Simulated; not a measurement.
# Ti2CaO, r2SCAN: a self-consistent calculation at fixed positions

Program: an electronic-structure code (development build), plane waves with its own PAW datasets. The system is an isolated atom, molecule or cluster in a periodic box.

## Input

Lengths are in Å, energies in eV and positions fractional. Keys for the starting density, mixing and convergence are left out.

```yaml
crystal:
  lattice:
    - [15.011643, 0.0, 0.0]
    - [0.0, 13.504676, 0.0]
    - [0.0, 0.0, 14.376585]
  atoms:
    - { symbol: Ti, position: [0.609846972, 0.474699725, 0.592612714] }
    - { symbol: Ca, position: [0.390153028, 0.433689624, 0.576808935] }
    - { symbol: Ti, position: [0.485921533, 0.566310376, 0.407387286] }
    - { symbol: O, position: [0.510294227, 0.503105679, 0.519884663] }
kpoints:
  mp_grid: { grid: [1, 1, 1], shift: [0.0, 0.0, 0.0] }
magnetization:
  spin_polarized: false
scf:
  occupations: { method: fermi_dirac, width: 0.0302 }
  lower_state_search: "off"
hamiltonian:
  pseudopotentials: { kind: paw }
  xc: r2scan
basis:
  ecutwfc: 500
```

## Result

- Free energy: -7390.6969 eV per cell, -1847.6742 eV per atom (its zero depends on the PAW datasets)
- Energy extrapolated to zero smearing: -7390.6545 eV per cell
- Valence electrons: 40
- k-points at the start of the run: 1
- Spin: not polarised

Electrons near each atom are the smooth valence density's integral over a sphere (radii in Å: Ti 1.40, Ca 1.40, O 0.95). The spheres may overlap, only waves up to 11 Å⁻¹ are summed, and the values aren't ionic charges.

| Atom | Electrons |
|---|---|
| Ti 1 | 10.81 |
| Ca 2 | 8.35 |
| Ti 3 | 10.81 |
| O 4 | 5.79 |

Long-wave Fourier components of the smooth valence density, as its integral over the cell times exp(-iG·r), in electrons:

| h k l | d, Å | Re | Im |
|---|---|---|---|
| 1 0 0 | 15.012 | -34.0 | 0.73 |
| 0 0 1 | 14.377 | -33.9 | 5.12 |
| 0 1 0 | 13.505 | -36.7 | -0.86 |
| 1 0 1 | 10.383 | 27.1 | -3.15 |
| 1 0 -1 | 10.383 | 30.7 | 2.33 |
| 1 1 0 | 10.040 | 30.5 | -1.57 |
| 1 -1 0 | 10.040 | 32.1 | -0.87 |
| 0 1 1 | 9.843 | 36.3 | -4.21 |
| 0 1 -1 | 9.843 | 26.1 | 5.74 |
| 1 1 1 | 8.231 | -28.4 | 3.21 |
| 1 1 -1 | 8.231 | -23.5 | -1.05 |
| 1 -1 1 | 8.231 | -21.2 | 4.00 |
| 1 -1 -1 | 8.231 | -33.7 | -2.85 |
| 2 0 0 | 7.506 | 20.2 | -1.08 |

This state isn't known to be the ground state.
